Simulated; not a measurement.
# C2Cl6F6Si2, a composed functional: a self-consistent calculation at fixed positions

Program: an electronic-structure code (development build), plane waves with its own PAW datasets. The cell is a slab in vacuum. It was generated, and needn't be a real material.

## Input

Lengths are in Å, energies in eV and positions fractional. Keys for the starting density, mixing and convergence are left out.

```yaml
crystal:
  lattice:
    - [6.305838, 0.0, 0.0]
    - [0.060754, 7.589514, 0.0]
    - [0.0, 0.0, 23.4145647]
  atoms:
    - { symbol: C, position: [0.247658, 0.405016, 0.41799886] }
    - { symbol: C, position: [0.76559, 0.75481, 0.51015324] }
    - { symbol: Cl, position: [0.207582, 0.454695, 0.60626762] }
    - { symbol: Cl, position: [0.835091, 0.17466, 0.5280353] }
    - { symbol: Cl, position: [0.834386, 0.886492, 0.63697809] }
    - { symbol: Cl, position: [0.201163, 0.99072, 0.4042779] }
    - { symbol: F, position: [0.025289, 0.421553, 0.42691692] }
    - { symbol: F, position: [0.994842, 0.732419, 0.50753703] }
    - { symbol: Cl, position: [0.639836, 0.197607, 0.36302191] }
    - { symbol: Cl, position: [0.371357, 0.968038, 0.56927825] }
    - { symbol: Si, position: [0.323155, 0.218015, 0.37167432] }
    - { symbol: Si, position: [0.694931, 0.939854, 0.56362315] }
    - { symbol: F, position: [0.317679, 0.551662, 0.40213652] }
    - { symbol: F, position: [0.698484, 0.775199, 0.45859567] }
    - { symbol: F, position: [0.697026, 0.594728, 0.53094633] }
    - { symbol: F, position: [0.321561, 0.359659, 0.46996111] }
kpoints:
  mp_grid: { grid: [3, 3, 1], shift: [0.5, 0.5, 0.0] }
magnetization:
  spin_polarized: false
scf:
  occupations: { method: fermi_dirac }
  lower_state_search: "off"
hamiltonian:
  pseudopotentials: { kind: paw }
  xc: { exchange: rpw86, correlation: pbe }
efield:
  axis: 3
  dipole_correction: true
  amplitude: 0.164
basis:
  ecutwfc: 420
```

## Result

- Free energy: -13265.9460 eV per cell, -829.1216 eV per atom (its zero depends on the PAW datasets)
- Energy extrapolated to zero smearing: -13265.7676 eV per cell
- Valence electrons: 100
- k-points at the start of the run: 5
- Spin: not polarised

Electrons near each atom are the smooth valence density's integral over a sphere (radii in Å: C 1.06, Cl 1.28, F 0.96, Si 1.40). The spheres may overlap, only waves up to 11 Å⁻¹ are summed, and the values aren't ionic charges.

| Atom | Electrons |
|---|---|
| C 1 | 5.75 |
| C 2 | 5.33 |
| Cl 3 | 5.90 |
| Cl 4 | 6.20 |
| Cl 5 | 6.31 |
| Cl 6 | 6.24 |
| F 7 | 6.77 |
| F 8 | 6.74 |
| Cl 9 | 6.27 |
| Cl 10 | 6.25 |
| Si 11 | 4.09 |
| Si 12 | 4.29 |
| F 13 | 6.94 |
| F 14 | 6.90 |
| F 15 | 6.80 |
| F 16 | 6.83 |

Long-wave Fourier components of the smooth valence density, as the integral over the cell of the density times exp(-iG·r), in electrons:

| h k l | d, Å | Re | Im |
|---|---|---|---|
| 0 0 1 | 23.415 | -86.2 | -6.94 |
| 0 0 2 | 11.707 | 52.7 | 10.6 |
| 0 0 3 | 7.805 | -17.0 | -9.79 |
| 0 1 0 | 7.590 | -5.22 | 2.86 |
| 0 1 1 | 7.220 | -3.78 | 0.87 |
| 0 1 -1 | 7.220 | 16.1 | -10.2 |
| 0 1 2 | 6.368 | 5.48 | -1.12 |
| 0 1 -2 | 6.368 | -21.0 | 18.4 |
| 1 0 0 | 6.306 | 2.98 | -1.09 |
| 1 0 1 | 6.089 | -11.7 | 3.95 |
| 1 0 -1 | 6.089 | 4.88 | -4.10 |
| 0 0 4 | 5.854 | -5.89 | 5.46 |
| 1 0 2 | 5.552 | 17.8 | -0.26 |
| 1 0 -2 | 5.552 | -9.39 | 7.91 |

This state isn't known to be the ground state.
